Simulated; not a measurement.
# Rh4Se8, a composed functional: a self-consistent calculation at fixed positions

Program: an electronic-structure code (development build), plane waves with its own PAW datasets. The cell is a known structure type with other elements put in, at an estimated volume. It was generated, and needn't be a real material.

## Input

Lengths are in Å, energies in eV and positions fractional. Keys for the starting density, mixing and convergence are left out.

```yaml
crystal:
  lattice:
    - [5.843434, 0.0, 0.0]
    - [0.0, 5.843434, 0.0]
    - [0.0, 0.0, 5.843434]
  atoms:
    - { symbol: Rh, position: [0.0, 0.0, 0.0] }
    - { symbol: Rh, position: [0.5, 0.0, 0.5] }
    - { symbol: Rh, position: [0.5, 0.5, 0.0] }
    - { symbol: Rh, position: [0.0, 0.5, 0.5] }
    - { symbol: Se, position: [0.38, 0.38, 0.38] }
    - { symbol: Se, position: [0.12, 0.62, 0.88] }
    - { symbol: Se, position: [0.88, 0.12, 0.62] }
    - { symbol: Se, position: [0.62, 0.88, 0.12] }
    - { symbol: Se, position: [0.62, 0.62, 0.62] }
    - { symbol: Se, position: [0.88, 0.38, 0.12] }
    - { symbol: Se, position: [0.12, 0.88, 0.38] }
    - { symbol: Se, position: [0.38, 0.12, 0.88] }
kpoints:
  mp_grid: { grid: [3, 3, 3], shift: [0.5, 0.5, 0.5] }
magnetization:
  spin_polarized: false
scf:
  occupations: { method: gaussian, width: 0.1812 }
  lower_state_search: "off"
hamiltonian:
  pseudopotentials: { kind: paw }
  xc: { exchange: b88, correlation: pbe }
basis:
  ecutwfc: 420
```

## Result

- Free energy: -69525.4475 eV per cell, -5793.7873 eV per atom (its zero depends on the PAW datasets)
- Energy extrapolated to zero smearing: -69525.3669 eV per cell
- Valence electrons: 196
- k-points at the start of the run: 4
- Spin: not polarised

Electrons near each atom are the smooth valence density's integral over a sphere (radii in Å: Rh 1.40, Se 1.40). The spheres may overlap, only waves up to 11 Å⁻¹ are summed, and the values aren't ionic charges.

| Atom | Electrons |
|---|---|
| Rh 1 | 16.67 |
| Rh 2 | 16.67 |
| Rh 3 | 16.67 |
| Rh 4 | 16.67 |
| Se 5 | 15.32 |
| Se 6 | 15.32 |
| Se 7 | 15.32 |
| Se 8 | 15.32 |
| Se 9 | 15.32 |
| Se 10 | 15.32 |
| Se 11 | 15.32 |
| Se 12 | 15.32 |

Long-wave Fourier components of the smooth valence density, as its integral over the cell times exp(-iG·r), in electrons:

| h k l | d, Å | Re | Im |
|---|---|---|---|
| 1 1 1 | 3.374 | 11.0 | 0.00 |
| 1 1 -1 | 3.374 | 11.0 | 0.00 |
| 1 -1 1 | 3.374 | 11.0 | 0.00 |
| 1 -1 -1 | 3.374 | 11.0 | 0.00 |
| 0 0 2 | 2.922 | 47.3 | 0.00 |
| 0 2 0 | 2.922 | 47.3 | 0.00 |
| 2 0 0 | 2.922 | 47.3 | 0.00 |
| 0 2 1 | 2.613 | 53.8 | 0.00 |
| 0 2 -1 | 2.613 | -53.8 | 0.00 |
| 1 0 2 | 2.613 | 53.8 | 0.00 |
| 1 0 -2 | 2.613 | -53.8 | 0.00 |
| 2 1 0 | 2.613 | 53.8 | 0.00 |
| 2 -1 0 | 2.613 | -53.8 | 0.00 |
| 1 1 2 | 2.386 | -36.5 | 0.00 |

This state isn't known to be the ground state.
